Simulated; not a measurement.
# I7ClPd4, r2SCAN: a self-consistent calculation at fixed positions

Program: an electronic-structure code (development build), plane waves with its own PAW datasets. The cell is a crystal's, with a point defect. It was generated, and needn't be a real material.

## Input

Lengths are in Å, energies in eV and positions fractional. Keys for the starting density, mixing and convergence are left out.

```yaml
crystal:
  lattice:
    - [6.5643, -0.019114, -0.014537]
    - [-0.024572, 8.458973, -0.004688]
    - [-1.588152, 0.000941, 6.645441]
  atoms:
    - { symbol: I, position: [0.031906, 0.100167, 0.290595] }
    - { symbol: Cl, position: [0.954578, 0.607771, 0.226256] }
    - { symbol: I, position: [0.945721, 0.905813, 0.711925] }
    - { symbol: I, position: [0.967535, 0.430782, 0.739407] }
    - { symbol: I, position: [0.538623, 0.331232, 0.2965] }
    - { symbol: I, position: [0.450295, 0.816609, 0.255707] }
    - { symbol: I, position: [0.461729, 0.682739, 0.770055] }
    - { symbol: I, position: [0.533648, 0.163745, 0.786612] }
    - { symbol: Pd, position: [0.253523, 0.619436, 0.968638] }
    - { symbol: Pd, position: [0.764334, 0.130383, 0.530487] }
    - { symbol: Pd, position: [0.765536, 0.399, 0.006501] }
    - { symbol: Pd, position: [0.200516, 0.853036, 0.492904] }
kpoints:
  mp_grid: { grid: [3, 2, 3], shift: [0.5, 0.0, 0.0] }
magnetization:
  spin_polarized: false
scf:
  occupations: { method: fermi_dirac, width: 0.0113 }
  lower_state_search: "off"
hamiltonian:
  pseudopotentials: { kind: paw }
  xc: r2scan
basis:
  ecutwfc: 500
```

## Result

- Free energy: -81724.3939 eV per cell, -6810.3662 eV per atom (its zero depends on the PAW datasets)
- Energy extrapolated to zero smearing: -81724.3939 eV per cell
- Valence electrons: 198
- k-points at the start of the run: 10
- Spin: not polarised

Electrons near each atom are the smooth valence density's integral over a sphere (radii in Å: I 1.40, Cl 1.28, Pd 1.40). The spheres may overlap, only waves up to 11 Å⁻¹ are summed, and the values aren't ionic charges.

| Atom | Electrons |
|---|---|
| I 1 | 15.09 |
| Cl 2 | 6.15 |
| I 3 | 15.21 |
| I 4 | 15.13 |
| I 5 | 15.10 |
| I 6 | 15.11 |
| I 7 | 15.36 |
| I 8 | 15.07 |
| Pd 9 | 17.53 |
| Pd 10 | 17.49 |
| Pd 11 | 17.22 |
| Pd 12 | 17.37 |

Long-wave Fourier components of the smooth valence density, as its integral over the cell times exp(-iG·r), in electrons:

| h k l | d, Å | Re | Im |
|---|---|---|---|
| 0 1 0 | 8.459 | 2.62 | 1.07 |
| 0 0 1 | 6.642 | -7.03 | 13.9 |
| 1 0 0 | 6.381 | -1.01 | 5.95 |
| 1 0 -1 | 5.259 | -3.03 | -8.46 |
| 0 1 -1 | 5.227 | -39.7 | 8.93 |
| 0 1 1 | 5.221 | -51.3 | -2.92 |
| 1 -1 0 | 5.109 | -42.4 | 0.33 |
| 1 1 0 | 5.080 | 58.1 | -4.56 |
| 1 -1 -1 | 4.474 | 0.35 | 15.3 |
| 1 1 -1 | 4.458 | 5.78 | 0.50 |
| 0 2 0 | 4.229 | -11.2 | 2.97 |
| 1 0 1 | 4.142 | -19.0 | 5.80 |
| 1 -1 1 | 3.726 | -17.3 | -9.59 |
| 1 1 1 | 3.713 | -30.9 | -11.9 |

This state isn't known to be the ground state.
